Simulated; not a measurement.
# I6Cs2Pt, HSE06: a self-consistent calculation at fixed positions

Program: an electronic-structure code (development build), plane waves with its own PAW datasets. The cell is strained, with displaced atoms. It was generated, and needn't be a real material.

## Input

Lengths are in Å, energies in eV and positions fractional. Keys for the starting density, mixing and convergence are left out.

```yaml
crystal:
  lattice:
    - [-0.146324, 5.438719, 5.387096]
    - [5.558939, -0.169327, 5.4101]
    - [5.399851, 5.302634, -0.010239]
  atoms:
    - { symbol: I, position: [0.268817, 0.250754, 0.72287] }
    - { symbol: I, position: [0.764127, 0.778052, 0.227655] }
    - { symbol: I, position: [0.749369, 0.288101, 0.241974] }
    - { symbol: I, position: [0.22986, 0.738554, 0.770482] }
    - { symbol: I, position: [0.262642, 0.777456, 0.238153] }
    - { symbol: I, position: [0.732878, 0.247454, 0.772359] }
    - { symbol: Cs, position: [0.228178, 0.233688, 0.264761] }
    - { symbol: Cs, position: [0.75566, 0.753235, 0.761677] }
    - { symbol: Pt, position: [0.992486, 0.965965, 0.993824] }
kpoints:
  mp_grid: { grid: [2, 2, 2], shift: [0, 0, 0] }
magnetization:
  spin_polarized: false
scf:
  occupations: { method: fermi_dirac }
hamiltonian:
  pseudopotentials: { kind: paw }
  xc: hse06
basis:
  ecutwfc: 420
```

## Result

The hybrid ran on the mesh above. Its free energy and density were then corrected to a 3×3×3 mesh, by adding the change that a PBE run showed between the two meshes.

- Free energy: -68987.0495 eV per cell, -7665.2277 eV per atom (its zero depends on the PAW datasets)
- Valence electrons: 138
- k-points at the start of the run: 8
- Spin: not polarised

Electrons near each atom are the smooth valence density's integral over a sphere (radii in Å: I 1.40, Cs 1.40, Pt 1.40). The spheres may overlap, only waves up to 11 Å⁻¹ are summed, and the values aren't ionic charges.

| Atom | Electrons |
|---|---|
| I 1 | 15.08 |
| I 2 | 15.40 |
| I 3 | 15.07 |
| I 4 | 15.16 |
| I 5 | 15.09 |
| I 6 | 15.10 |
| Cs 7 | 6.71 |
| Cs 8 | 6.70 |
| Pt 9 | 17.17 |

Long-wave Fourier components of the smooth valence density, as the integral over the cell of the density times exp(-iG·r), in electrons:

| h k l | d, Å | Re | Im |
|---|---|---|---|
| 0 1 0 | 6.448 | 17.1 | 3.15 |
| 1 0 0 | 6.411 | 15.7 | 0.92 |
| 0 0 1 | 6.207 | 21.0 | 0.29 |
| 1 1 1 | 6.191 | 9.63 | 4.72 |
| 0 1 1 | 5.546 | 30.7 | 6.59 |
| 1 0 1 | 5.449 | 31.1 | 4.49 |
| 1 1 0 | 5.404 | 30.1 | 5.96 |
| 1 -1 0 | 3.999 | -2.26 | -8.45 |
| 1 2 1 | 3.874 | -3.47 | 9.16 |
| 1 0 -1 | 3.866 | -2.04 | 6.16 |
| 0 1 -1 | 3.849 | -2.33 | 9.30 |
| 2 1 1 | 3.825 | -3.38 | 10.5 |
| 1 1 2 | 3.784 | -3.46 | 11.9 |
| 0 2 1 | 3.387 | 20.6 | 3.92 |

This state isn't known to be the ground state.
